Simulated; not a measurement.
# SrPdSn3, a composed functional: a self-consistent calculation at fixed positions

Program: an electronic-structure code (development build), plane waves with its own PAW datasets. The cell is strained, with displaced atoms. It was generated, and needn't be a real material.

## Input

Lengths are in Å, energies in eV and positions fractional. Keys for the starting density, mixing and convergence are left out.

```yaml
crystal:
  lattice:
    - [-0.031374, 4.699801, -0.059382]
    - [4.865718, -0.031374, -0.005372]
    - [2.423469, 2.403823, -5.706501]
  atoms:
    - { symbol: Sr, position: [0.993164, 0.018097, 0.005895] }
    - { symbol: Pd, position: [0.589419, 0.640823, 0.687799], spin: 1.0 }
    - { symbol: Sn, position: [0.672062, 0.186783, 0.521449] }
    - { symbol: Sn, position: [0.239721, 0.75463, 0.511499] }
    - { symbol: Sn, position: [0.398175, 0.408979, 0.150839] }
kpoints:
  mp_grid: { grid: [3, 2, 2], shift: [0, 0, 0] }
magnetization:
  spin_polarized: true
scf:
  occupations: { method: fermi_dirac }
hamiltonian:
  pseudopotentials: { kind: paw }
  xc: { exchange: pbe, correlation: pbe, exx: { coeff: 0.16 } }
basis:
  ecutwfc: 420
```

## Result

The hybrid ran on the mesh above. Its free energy and density were then corrected to a 4×4×3 mesh, by adding the change that a PBE run showed between the two meshes.

- Free energy: -28600.6525 eV per cell, -5720.1305 eV per atom (its zero depends on the PAW datasets)
- Valence electrons: 70
- k-points at the start of the run: 8
- Spin: collinear
- Total spin moment of the cell: about -0.1 μB

Electrons near each atom are the smooth valence density's integral over a sphere (radii in Å: Sr 1.40, Pd 1.40, Sn 1.40). The spheres may overlap, only waves up to 11 Å⁻¹ are summed, and the values aren't ionic charges. The spin moments are the program's own, from other spheres that don't overlap.

| Atom | Electrons | Spin moment, μB |
|---|---|---|
| Sr 1 | 8.01 | -0.01 |
| Pd 2 | 17.68 | -0.01 |
| Sn 3 | 12.35 | -0.01 |
| Sn 4 | 12.43 | 0.00 |
| Sn 5 | 12.27 | -0.01 |

Long-wave Fourier components of the smooth valence density, as its integral over the cell times exp(-iG·r), in electrons:

| h k l | d, Å | Re | Im |
|---|---|---|---|
| 0 0 1 | 5.673 | -14.9 | 7.23 |
| 0 1 1 | 4.476 | -14.2 | -10.4 |
| 0 1 0 | 4.468 | -7.34 | 5.69 |
| 1 0 1 | 4.380 | -2.30 | -10.5 |
| 1 0 0 | 4.303 | -18.5 | 0.53 |
| 1 -1 0 | 3.402 | 8.30 | 3.82 |
| 1 1 1 | 3.358 | 9.28 | 2.22 |
| 0 1 2 | 2.990 | 16.5 | 5.77 |
| 1 0 2 | 2.983 | 11.0 | 9.99 |
| 0 1 -1 | 2.982 | 11.5 | -6.20 |
| 1 -1 1 | 2.939 | 17.9 | 2.86 |
| 1 1 2 | 2.914 | 15.9 | 5.10 |
| 1 0 -1 | 2.911 | 17.4 | 0.43 |
| 1 -1 -1 | 2.897 | 23.2 | -0.68 |

This state isn't known to be the ground state.
